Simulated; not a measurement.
# CH4, PBE: a self-consistent calculation at fixed positions

Program: an electronic-structure code (development build), plane waves with its own PAW datasets. The system is an isolated atom, molecule or cluster in a periodic box.

## Input

Lengths are in Å, energies in eV and positions fractional. Keys for the starting density, mixing and convergence are left out.

```yaml
crystal:
  lattice:
    - [11.406825, 0.0, 0.0]
    - [0.0, 11.467891, 0.0]
    - [0.0, 0.0, 11.539816]
  atoms:
    - { symbol: C, position: [0.501892493, 0.481878706, 0.491735286] }
    - { symbol: H, position: [0.526923926, 0.571647636, 0.500308053] }
    - { symbol: H, position: [0.56935449, 0.428352364, 0.453619884] }
    - { symbol: H, position: [0.43064551, 0.482157838, 0.425682518] }
    - { symbol: H, position: [0.468651259, 0.457178855, 0.574317482] }
kpoints:
  mp_grid: { grid: [1, 1, 1], shift: [0.0, 0.0, 0.0] }
magnetization:
  spin_polarized: false
scf:
  occupations: { method: fixed }
  lower_state_search: "off"
hamiltonian:
  pseudopotentials: { kind: paw }
  xc: pbe
basis:
  ecutwfc: 420
```

## Result

- Free energy: -315.6042 eV per cell, -63.1208 eV per atom (its zero depends on the PAW datasets)
- Valence electrons: 8
- k-points at the start of the run: 1
- Spin: not polarised

Electrons near each atom are the smooth valence density's integral over a sphere (radii in Å: C 1.06, H 0.66). The spheres may overlap, only waves up to 11 Å⁻¹ are summed, and the values aren't ionic charges.

| Atom | Electrons |
|---|---|
| C 1 | 4.64 |
| H 2 | 0.89 |
| H 3 | 0.88 |
| H 4 | 0.84 |
| H 5 | 0.90 |

Long-wave Fourier components of the smooth valence density, as its integral over the cell times exp(-iG·r), in electrons:

| h k l | d, Å | Re | Im |
|---|---|---|---|
| 0 0 1 | 11.540 | -7.50 | -0.47 |
| 0 1 0 | 11.468 | -7.48 | -0.81 |
| 1 0 0 | 11.407 | -7.52 | 0.02 |
| 0 1 1 | 8.134 | 6.95 | 1.17 |
| 0 1 -1 | 8.134 | 7.08 | 0.29 |
| 1 0 1 | 8.113 | 7.07 | 0.35 |
| 1 0 -1 | 8.113 | 7.05 | -0.47 |
| 1 1 0 | 8.087 | 7.05 | 0.76 |
| 1 -1 0 | 8.087 | 7.03 | -0.72 |
| 1 1 1 | 6.623 | -6.57 | -1.07 |
| 1 1 -1 | 6.623 | -6.68 | -0.22 |
| 1 -1 1 | 6.623 | -6.65 | 0.35 |
| 1 -1 -1 | 6.623 | -6.54 | 1.03 |
| 0 0 2 | 5.770 | 6.18 | 0.83 |

This state isn't known to be the ground state.
